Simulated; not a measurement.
# SbLiAl, a composed functional: a self-consistent calculation at fixed positions

Program: an electronic-structure code (development build), plane waves with its own PAW datasets. The cell is a known structure type with other elements put in, then strained and with its atoms displaced. It was generated, and needn't be a real material.

## Input

Lengths are in Å, energies in eV and positions fractional. Keys for the starting density, mixing and convergence are left out.

```yaml
crystal:
  lattice:
    - [-0.071844, 3.206967, 3.406845]
    - [3.179919, -0.075365, 3.410366]
    - [3.140193, 3.170762, -0.035639]
  atoms:
    - { symbol: Sb, position: [0.489897, 0.496469, 0.493374] }
    - { symbol: Li, position: [0.759487, 0.745741, 0.747436] }
    - { symbol: Al, position: [0.255952, 0.243849, 0.249976] }
kpoints:
  mp_grid: { grid: [5, 5, 5], shift: [0.5, 0.5, 0.5] }
magnetization:
  spin_polarized: false
scf:
  occupations: { method: fermi_dirac }
  lower_state_search: "off"
hamiltonian:
  pseudopotentials: { kind: paw }
  xc: { exchange: { rpbe: 0.49, b88: 0.51 }, correlation: pbe }
basis:
  ecutwfc: 420
```

## Result

- Free energy: -7244.9656 eV per cell, -2414.9885 eV per atom (its zero depends on the PAW datasets)
- Energy extrapolated to zero smearing: -7244.9311 eV per cell
- Valence electrons: 21
- k-points at the start of the run: 63
- Spin: not polarised

Electrons near each atom are the smooth valence density's integral over a sphere (radii in Å: Sb 1.40, Li 1.40, Al 1.40). The spheres may overlap, only waves up to 11 Å⁻¹ are summed, and the values aren't ionic charges.

| Atom | Electrons |
|---|---|
| Sb 1 | 13.22 |
| Li 2 | 2.64 |
| Al 3 | 1.88 |

Long-wave Fourier components of the smooth valence density, as its integral over the cell times exp(-iG·r), in electrons:

| h k l | d, Å | Re | Im |
|---|---|---|---|
| 0 1 0 | 3.833 | -10.6 | 0.81 |
| 1 0 0 | 3.828 | -10.5 | 0.37 |
| 0 0 1 | 3.766 | -10.5 | 0.64 |
| 1 1 1 | 3.713 | -10.4 | -2.40 |
| 1 1 0 | 3.426 | 7.10 | 0.90 |
| 1 0 1 | 3.225 | 6.88 | 1.10 |
| 0 1 1 | 3.194 | 6.88 | 0.49 |
| 0 1 -1 | 2.362 | 8.74 | -0.12 |
| 1 0 -1 | 2.348 | 8.65 | 0.03 |
| 2 1 1 | 2.334 | 8.45 | 1.19 |
| 1 2 1 | 2.325 | 8.45 | 1.05 |
| 1 -1 0 | 2.310 | 8.45 | 0.14 |
| 1 1 2 | 2.231 | 7.99 | 1.10 |
| 1 2 0 | 2.049 | -5.92 | -2.25 |

This state isn't known to be the ground state.
